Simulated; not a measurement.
# K4P6, a composed functional: a self-consistent calculation at fixed positions

Program: an electronic-structure code (development build), plane waves with its own PAW datasets. The cell is a slab in vacuum. It was generated, and needn't be a real material.

## Input

Lengths are in Å, energies in eV and positions fractional. Keys for the starting density, mixing and convergence are left out.

```yaml
crystal:
  lattice:
    - [8.089437, 0.0, 0.0]
    - [1.870824, -5.837781, 0.0]
    - [0.0, 0.0, 22.15555807]
  atoms:
    - { symbol: K, position: [0.183732, 0.167934, 0.51344835] }
    - { symbol: K, position: [0.027006, 0.721342, 0.40265314] }
    - { symbol: K, position: [0.666345, 0.131242, 0.51775371] }
    - { symbol: K, position: [0.517694, 0.680173, 0.38365091] }
    - { symbol: P, position: [0.494984, 0.915614, 0.60897957] }
    - { symbol: P, position: [0.901414, 0.263286, 0.39483444] }
    - { symbol: P, position: [0.102207, 0.703308, 0.54793947] }
    - { symbol: P, position: [0.36454, 0.57027, 0.50663556] }
    - { symbol: P, position: [0.5158, 0.715708, 0.54004866] }
    - { symbol: P, position: [0.025359, 0.933382, 0.61634909] }
kpoints:
  mp_grid: { grid: [3, 3, 1], shift: [0.0, 0.5, 0.0] }
magnetization:
  spin_polarized: false
scf:
  occupations: { method: fermi_dirac, width: 0.0867 }
  lower_state_search: "off"
hamiltonian:
  pseudopotentials: { kind: paw }
  xc:
    exchange: { pbe: { weight: 1.0, kappa: 1.2, mu: 0.2282 } }
    correlation: lyp
efield:
  axis: 3
  dipole_correction: true
basis:
  ecutwfc: 420
```

## Result

- Free energy: -10739.1404 eV per cell, -1073.9140 eV per atom (its zero depends on the PAW datasets)
- Energy extrapolated to zero smearing: -10738.9991 eV per cell
- Valence electrons: 66
- k-points at the start of the run: 5
- Spin: not polarised

Electrons near each atom are the smooth valence density's integral over a sphere (radii in Å: K 1.40, P 1.39). The spheres may overlap, only waves up to 11 Å⁻¹ are summed, and the values aren't ionic charges.

| Atom | Electrons |
|---|---|
| K 1 | 7.87 |
| K 2 | 7.84 |
| K 3 | 7.87 |
| K 4 | 7.81 |
| P 5 | 4.58 |
| P 6 | 4.09 |
| P 7 | 4.74 |
| P 8 | 5.08 |
| P 9 | 5.33 |
| P 10 | 4.38 |

Long-wave Fourier components of the smooth valence density, as its integral over the cell times exp(-iG·r), in electrons:

| h k l | d, Å | Re | Im |
|---|---|---|---|
| 0 0 1 | 22.156 | -57.1 | -2.95 |
| 0 0 2 | 11.078 | 35.5 | 3.19 |
| 1 0 0 | 7.704 | -0.60 | -4.28 |
| 0 0 3 | 7.385 | -12.1 | 0.40 |
| 1 0 1 | 7.276 | 3.71 | 2.62 |
| 1 0 -1 | 7.276 | -1.71 | 6.40 |
| 1 0 2 | 6.325 | -6.04 | -1.21 |
| 1 0 -2 | 6.325 | 2.00 | -8.66 |
| 0 1 0 | 5.838 | 5.26 | 10.4 |
| 0 1 1 | 5.645 | -2.06 | 0.42 |
| 0 1 -1 | 5.645 | -7.32 | -14.7 |
| 0 0 4 | 5.539 | -2.72 | -6.84 |
| 1 1 0 | 5.537 | 7.69 | -1.76 |
| 1 1 1 | 5.372 | -8.65 | -1.49 |

This state isn't known to be the ground state.
